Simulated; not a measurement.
# GeAg2S4Ba, PBE: a self-consistent calculation at fixed positions

Program: an electronic-structure code (development build), plane waves with its own PAW datasets. The cell is strained, with displaced atoms. It was generated, and needn't be a real material.

## Input

Lengths are in Å, energies in eV and positions fractional. Keys for the starting density, mixing and convergence are left out.

```yaml
crystal:
  lattice:
    - [-3.417343, 3.482883, 4.122862]
    - [3.407198, -3.422518, 4.062809]
    - [3.456842, 3.462016, -4.07145]
  atoms:
    - { symbol: Ge, position: [0.505873, 0.492709, 0.996566] }
    - { symbol: Ag, position: [0.751661, 0.246174, 0.497242] }
    - { symbol: Ag, position: [0.252736, 0.754717, 0.507692] }
    - { symbol: S, position: [0.537266, 0.53178, 0.382885] }
    - { symbol: S, position: [0.467534, 0.838417, 0.001052] }
    - { symbol: S, position: [0.16076, 0.154129, 0.626588] }
    - { symbol: S, position: [0.839482, 0.469353, 0.004431] }
    - { symbol: Ba, position: [0.001091, 0.989245, 0.993681] }
kpoints:
  mp_grid: { grid: [4, 4, 4], shift: [0.5, 0.5, 0.0] }
magnetization:
  spin_polarized: false
scf:
  occupations: { method: gaussian, width: 0.0216 }
  lower_state_search: "off"
hamiltonian:
  pseudopotentials: { kind: paw }
  xc: pbe
basis:
  ecutwfc: 420
```

## Result

- Free energy: -29040.0617 eV per cell, -3630.0077 eV per atom (its zero depends on the PAW datasets)
- Energy extrapolated to zero smearing: -29040.0617 eV per cell
- Valence electrons: 86
- k-points at the start of the run: 32
- Spin: not polarised

Electrons near each atom are the smooth valence density's integral over a sphere (radii in Å: Ge 1.40, Ag 1.40, S 1.32, Ba 1.40). The spheres may overlap, only waves up to 11 Å⁻¹ are summed, and the values aren't ionic charges.

| Atom | Electrons |
|---|---|
| Ge 1 | 13.39 |
| Ag 2 | 17.95 |
| Ag 3 | 17.96 |
| S 4 | 5.34 |
| S 5 | 5.38 |
| S 6 | 5.38 |
| S 7 | 5.43 |
| Ba 8 | 7.31 |

Long-wave Fourier components of the smooth valence density, as the integral over the cell of the density times exp(-iG·r), in electrons:

| h k l | d, Å | Re | Im |
|---|---|---|---|
| 1 0 0 | 5.334 | -9.62 | 0.54 |
| 1 0 -1 | 5.266 | -10.4 | 0.56 |
| 0 1 -1 | 5.257 | -9.09 | -0.09 |
| 0 1 0 | 5.253 | -8.52 | 0.06 |
| 0 0 1 | 4.910 | -11.6 | 1.04 |
| 1 -1 0 | 4.854 | -11.4 | -1.43 |
| 1 1 -1 | 4.093 | -19.4 | -0.15 |
| 1 -1 1 | 3.472 | 33.1 | -1.13 |
| 1 -1 -1 | 3.432 | 32.9 | -1.47 |
| 1 1 0 | 3.157 | 39.1 | -9.37 |
| 2 0 -1 | 3.148 | 38.8 | 7.62 |
| 1 1 -2 | 3.130 | 39.3 | -9.17 |
| 0 2 -1 | 3.110 | 38.2 | 10.0 |
| 1 0 1 | 2.921 | -3.53 | 5.59 |

This state isn't known to be the ground state.
